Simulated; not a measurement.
# Y2Ge2K2S8, LDA: a self-consistent calculation at fixed positions

Program: an electronic-structure code (development build), plane waves with its own PAW datasets. The cell is strained, with displaced atoms. It was generated, and needn't be a real material.

## Input

Lengths are in Å, energies in eV and positions fractional. Keys for the starting density, mixing and convergence are left out.

```yaml
crystal:
  lattice:
    - [6.357903, 0.157898, 0.055569]
    - [0.16313, 6.635539, 0.062323]
    - [-2.571353, 0.011217, 8.31875]
  atoms:
    - { symbol: "Y", position: [0.229878, 0.467421, 0.551336] }
    - { symbol: "Y", position: [0.77854, 0.983938, 0.450259] }
    - { symbol: Ge, position: [0.784646, 0.521617, 0.681372] }
    - { symbol: Ge, position: [0.213297, 0.014991, 0.326123] }
    - { symbol: K, position: [0.276467, 0.504761, 0.069947] }
    - { symbol: K, position: [0.730307, 0.002093, 0.927598] }
    - { symbol: S, position: [0.5876, 0.516117, 0.844145] }
    - { symbol: S, position: [0.414027, 0.027667, 0.1495] }
    - { symbol: S, position: [0.033792, 0.759396, 0.715521] }
    - { symbol: S, position: [0.978893, 0.25624, 0.279895] }
    - { symbol: S, position: [0.998998, 0.235954, 0.708323] }
    - { symbol: S, position: [0.017856, 0.741599, 0.298462] }
    - { symbol: S, position: [0.557508, 0.581354, 0.42348] }
    - { symbol: S, position: [0.435352, 0.067061, 0.574319] }
kpoints:
  mp_grid: { grid: [3, 3, 2], shift: [0.0, 0.0, 0.5] }
magnetization:
  spin_polarized: false
scf:
  occupations: { method: cold, width: 0.1917 }
  lower_state_search: "off"
hamiltonian:
  pseudopotentials: { kind: paw }
  xc: lda
basis:
  ecutwfc: 420
```

## Result

- Free energy: -25888.7661 eV per cell, -1849.1976 eV per atom (its zero depends on the PAW datasets)
- Energy extrapolated to zero smearing: -25888.7661 eV per cell
- Valence electrons: 116
- k-points at the start of the run: 9
- Spin: not polarised

Electrons near each atom are the smooth valence density's integral over a sphere (radii in Å: Y 1.40, Ge 1.40, K 1.40, S 1.32). The spheres may overlap, only waves up to 11 Å⁻¹ are summed, and the values aren't ionic charges.

| Atom | Electrons |
|---|---|
| Y 1 | 8.79 |
| Y 2 | 8.79 |
| Ge 3 | 13.41 |
| Ge 4 | 13.54 |
| K 5 | 7.82 |
| K 6 | 7.81 |
| S 7 | 5.35 |
| S 8 | 5.26 |
| S 9 | 5.35 |
| S 10 | 5.46 |
| S 11 | 5.35 |
| S 12 | 5.38 |
| S 13 | 5.30 |
| S 14 | 5.36 |

Long-wave Fourier components of the smooth valence density, as the integral over the cell of the density times exp(-iG·r), in electrons:

| h k l | d, Å | Re | Im |
|---|---|---|---|
| 0 0 1 | 8.340 | -23.9 | 0.55 |
| 0 1 0 | 6.629 | 0.66 | -0.23 |
| 1 0 0 | 6.084 | 7.88 | -1.08 |
| 1 0 -1 | 5.767 | 15.8 | 0.94 |
| 0 1 1 | 5.235 | -1.71 | -23.1 |
| 0 1 -1 | 5.144 | 0.10 | 22.7 |
| 1 1 0 | 4.604 | -3.66 | -1.94 |
| 1 1 -1 | 4.434 | 4.56 | 11.0 |
| 1 -1 0 | 4.370 | 5.51 | -1.74 |
| 1 0 1 | 4.356 | -29.3 | 0.76 |
| 1 -1 -1 | 4.273 | -5.70 | 9.33 |
| 0 0 2 | 4.170 | -6.48 | 0.65 |
| 1 0 -2 | 4.020 | -10.6 | -1.37 |
| 1 1 1 | 3.721 | 2.34 | 4.69 |

This state isn't known to be the ground state.
